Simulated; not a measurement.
# Na5SeCoO2, PBE: a self-consistent calculation at fixed positions

Program: an electronic-structure code (development build), plane waves with its own PAW datasets. The cell is a crystal's, with a point defect. It was generated, and needn't be a real material.

## Input

Lengths are in Å, energies in eV and positions fractional. Keys for the starting density, mixing and convergence are left out.

```yaml
crystal:
  lattice:
    - [4.682336, -0.022522, 0.031656]
    - [-0.022522, 4.686087, -0.000997]
    - [0.055464, -0.001747, 8.076868]
  atoms:
    - { symbol: Na, position: [0.000279, 0.013525, 0.492303] }
    - { symbol: Na, position: [0.564317, 0.536569, 0.516939] }
    - { symbol: Na, position: [0.001905, 0.477811, 0.250713] }
    - { symbol: Na, position: [0.490021, 0.045462, 0.262437] }
    - { symbol: Se, position: [0.002628, 0.497779, 0.757846] }
    - { symbol: Na, position: [0.493593, 0.989397, 0.702866] }
    - { symbol: Co, position: [0.995507, 0.013873, 0.995082] }
    - { symbol: O, position: [0.978494, 0.996595, 0.217185] }
    - { symbol: O, position: [0.97173, 0.992895, 0.793196] }
kpoints:
  mp_grid: { grid: [4, 4, 3], shift: [0.5, 0.5, 0.5] }
magnetization:
  spin_polarized: false
scf:
  occupations: { method: fermi_dirac, width: 0.0225 }
  lower_state_search: "off"
hamiltonian:
  pseudopotentials: { kind: paw }
  xc: pbe
basis:
  ecutwfc: 420
```

## Result

- Free energy: -19160.2908 eV per cell, -2128.9212 eV per atom (its zero depends on the PAW datasets)
- Energy extrapolated to zero smearing: -19160.2834 eV per cell
- Valence electrons: 90
- k-points at the start of the run: 24
- Spin: not polarised

Electrons near each atom are the smooth valence density's integral over a sphere (radii in Å: Na 1.40, Se 1.40, Co 1.39, O 0.95). The spheres may overlap, only waves up to 11 Å⁻¹ are summed, and the values aren't ionic charges.

| Atom | Electrons |
|---|---|
| Na 1 | 8.46 |
| Na 2 | 8.40 |
| Na 3 | 8.36 |
| Na 4 | 8.39 |
| Se 5 | 14.84 |
| Na 6 | 8.31 |
| Co 7 | 17.65 |
| O 8 | 5.64 |
| O 9 | 5.68 |

Long-wave Fourier components of the smooth valence density, as its integral over the cell times exp(-iG·r), in electrons:

| h k l | d, Å | Re | Im |
|---|---|---|---|
| 0 0 1 | 8.076 | -0.29 | 7.16 |
| 0 1 0 | 4.686 | 19.7 | -2.77 |
| 1 0 0 | 4.682 | 31.9 | 3.98 |
| 1 0 1 | 4.075 | 18.7 | 2.83 |
| 0 1 -1 | 4.054 | 16.7 | 4.35 |
| 0 1 1 | 4.053 | 9.40 | -8.68 |
| 0 0 2 | 4.038 | -13.8 | -1.02 |
| 1 0 -1 | 4.027 | 19.8 | -6.71 |
| 1 -1 0 | 3.328 | 4.32 | 1.30 |
| 1 1 0 | 3.296 | 2.82 | -3.71 |
| 1 -1 1 | 3.088 | 1.70 | -1.43 |
| 1 0 2 | 3.079 | 0.15 | 9.43 |
| 1 -1 -1 | 3.066 | 5.14 | 6.32 |
| 1 1 1 | 3.062 | 6.07 | 0.52 |

This state isn't known to be the ground state.
